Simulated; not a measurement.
# Sb2Na2Ti2O, PBE: a self-consistent calculation at fixed positions

Program: an electronic-structure code (development build), plane waves with its own PAW datasets. The cell is strained, with displaced atoms. It was generated, and needn't be a real material.

## Input

Lengths are in Å, energies in eV and positions fractional. Keys for the starting density, mixing and convergence are left out.

```yaml
crystal:
  lattice:
    - [-0.199222, 4.213149, -0.125094]
    - [4.160611, -0.199222, -0.085577]
    - [2.151307, 2.256362, -8.588636]
  atoms:
    - { symbol: Sb, position: [0.136901, 0.113821, 0.764681] }
    - { symbol: Sb, position: [0.887527, 0.869187, 0.270601] }
    - { symbol: Na, position: [0.295558, 0.299779, 0.347353] }
    - { symbol: Na, position: [0.679166, 0.701387, 0.635946] }
    - { symbol: Ti, position: [0.479959, 0.996986, 0.029437] }
    - { symbol: Ti, position: [0.951289, 0.464175, 0.032961] }
    - { symbol: O, position: [0.516685, 0.528516, 0.006621] }
kpoints:
  mp_grid: { grid: [5, 5, 2], shift: [0.5, 0.5, 0.0] }
magnetization:
  spin_polarized: false
scf:
  occupations: { method: fermi_dirac }
  lower_state_search: "off"
hamiltonian:
  pseudopotentials: { kind: paw }
  xc: pbe
basis:
  ecutwfc: 420
```

## Result

- Free energy: -21512.8228 eV per cell, -3073.2604 eV per atom (its zero depends on the PAW datasets)
- Energy extrapolated to zero smearing: -21512.7736 eV per cell
- Valence electrons: 78
- k-points at the start of the run: 26
- Spin: not polarised

Electrons near each atom are the smooth valence density's integral over a sphere (radii in Å: Sb 1.40, Na 1.40, Ti 1.40, O 0.95). The spheres may overlap, only waves up to 11 Å⁻¹ are summed, and the values aren't ionic charges.

| Atom | Electrons |
|---|---|
| Sb 1 | 13.14 |
| Sb 2 | 13.30 |
| Na 3 | 8.38 |
| Na 4 | 8.30 |
| Ti 5 | 10.99 |
| Ti 6 | 11.03 |
| O 7 | 5.70 |

Long-wave Fourier components of the smooth valence density, as its integral over the cell times exp(-iG·r), in electrons:

| h k l | d, Å | Re | Im |
|---|---|---|---|
| 0 0 1 | 8.466 | 16.6 | -5.03 |
| 0 0 2 | 4.233 | -3.79 | -2.75 |
| 1 0 1 | 4.130 | 2.52 | -1.75 |
| 0 1 1 | 4.067 | 1.67 | -1.86 |
| 1 0 0 | 4.012 | 4.85 | 0.52 |
| 0 1 0 | 3.984 | 6.46 | -0.05 |
| 1 0 2 | 3.470 | -4.82 | 8.85 |
| 0 1 2 | 3.414 | -5.57 | 3.81 |
| 0 1 -1 | 3.271 | -4.45 | -3.94 |
| 1 0 -1 | 3.270 | -5.79 | 1.68 |
| 1 -1 0 | 3.101 | 21.2 | -2.34 |
| 1 -1 1 | 2.924 | -18.5 | 0.43 |
| 1 -1 -1 | 2.900 | -17.4 | -3.77 |
| 0 0 3 | 2.822 | 28.3 | -6.67 |

This state isn't known to be the ground state.
